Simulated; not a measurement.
# Gd3Pd3Cd3, PBE: a self-consistent calculation at fixed positions

Program: an electronic-structure code (development build), plane waves with its own PAW datasets. The cell is strained, with displaced atoms. It was generated, and needn't be a real material.

## Input

Lengths are in Å, energies in eV and positions fractional. Keys for the starting density, mixing and convergence are left out.

```yaml
crystal:
  lattice:
    - [3.744335, 6.433901, -0.127786]
    - [-3.70184, 6.409366, 0.109934]
    - [-0.122836, -0.005326, 3.880567]
  atoms:
    - { symbol: Gd, position: [0.615976, 0.407798, 0.038824] }
    - { symbol: Gd, position: [0.411175, 0.989433, 0.026389] }
    - { symbol: Gd, position: [0.999509, 0.609752, 0.973031] }
    - { symbol: Pd, position: [0.992133, 0.977867, 0.941193] }
    - { symbol: Pd, position: [0.670919, 0.688227, 0.518007] }
    - { symbol: Pd, position: [0.33582, 0.303004, 0.452387] }
    - { symbol: Cd, position: [0.210118, 0.762889, 0.44301] }
    - { symbol: Cd, position: [0.785578, 0.963387, 0.443647] }
    - { symbol: Cd, position: [0.976502, 0.274532, 0.439088] }
kpoints:
  mp_grid: { grid: [3, 3, 5], shift: [0.0, 0.0, 0.5] }
magnetization:
  spin_polarized: false
scf:
  occupations: { method: fermi_dirac }
  lower_state_search: "off"
hamiltonian:
  pseudopotentials: { kind: paw }
  xc: pbe
basis:
  ecutwfc: 420
```

## Result

- Free energy: -73660.9551 eV per cell, -8184.5506 eV per atom (its zero depends on the PAW datasets)
- Energy extrapolated to zero smearing: -73659.6648 eV per cell
- Valence electrons: 168
- k-points at the start of the run: 23
- Spin: not polarised

Electrons near each atom are the smooth valence density's integral over a sphere (radii in Å: Gd 1.40, Pd 1.40, Cd 1.40). The spheres may overlap, only waves up to 11 Å⁻¹ are summed, and the values aren't ionic charges.

| Atom | Electrons |
|---|---|
| Gd 1 | 15.89 |
| Gd 2 | 15.94 |
| Gd 3 | 16.02 |
| Pd 4 | 17.68 |
| Pd 5 | 17.47 |
| Pd 6 | 17.33 |
| Cd 7 | 19.06 |
| Cd 8 | 19.17 |
| Cd 9 | 18.94 |

Long-wave Fourier components of the smooth valence density, as its integral over the cell times exp(-iG·r), in electrons:

| h k l | d, Å | Re | Im |
|---|---|---|---|
| 1 0 0 | 6.453 | 17.3 | 6.11 |
| 1 1 0 | 6.421 | 3.50 | 4.44 |
| 0 1 0 | 6.416 | 11.4 | 8.67 |
| 0 0 1 | 3.875 | -20.3 | -17.2 |
| 2 1 0 | 3.720 | 20.3 | 5.77 |
| 1 -1 0 | 3.717 | 10.5 | -4.82 |
| 1 2 0 | 3.700 | -0.12 | 12.6 |
| 1 0 -1 | 3.408 | 0.99 | -4.49 |
| 0 1 1 | 3.398 | -5.85 | -0.30 |
| 1 1 -1 | 3.321 | 6.44 | 0.77 |
| 1 1 1 | 3.314 | 8.05 | -2.43 |
| 1 0 1 | 3.242 | -5.13 | 2.91 |
| 0 1 -1 | 3.241 | 8.55 | 0.25 |
| 2 0 0 | 3.226 | 5.44 | 4.22 |

This state isn't known to be the ground state.
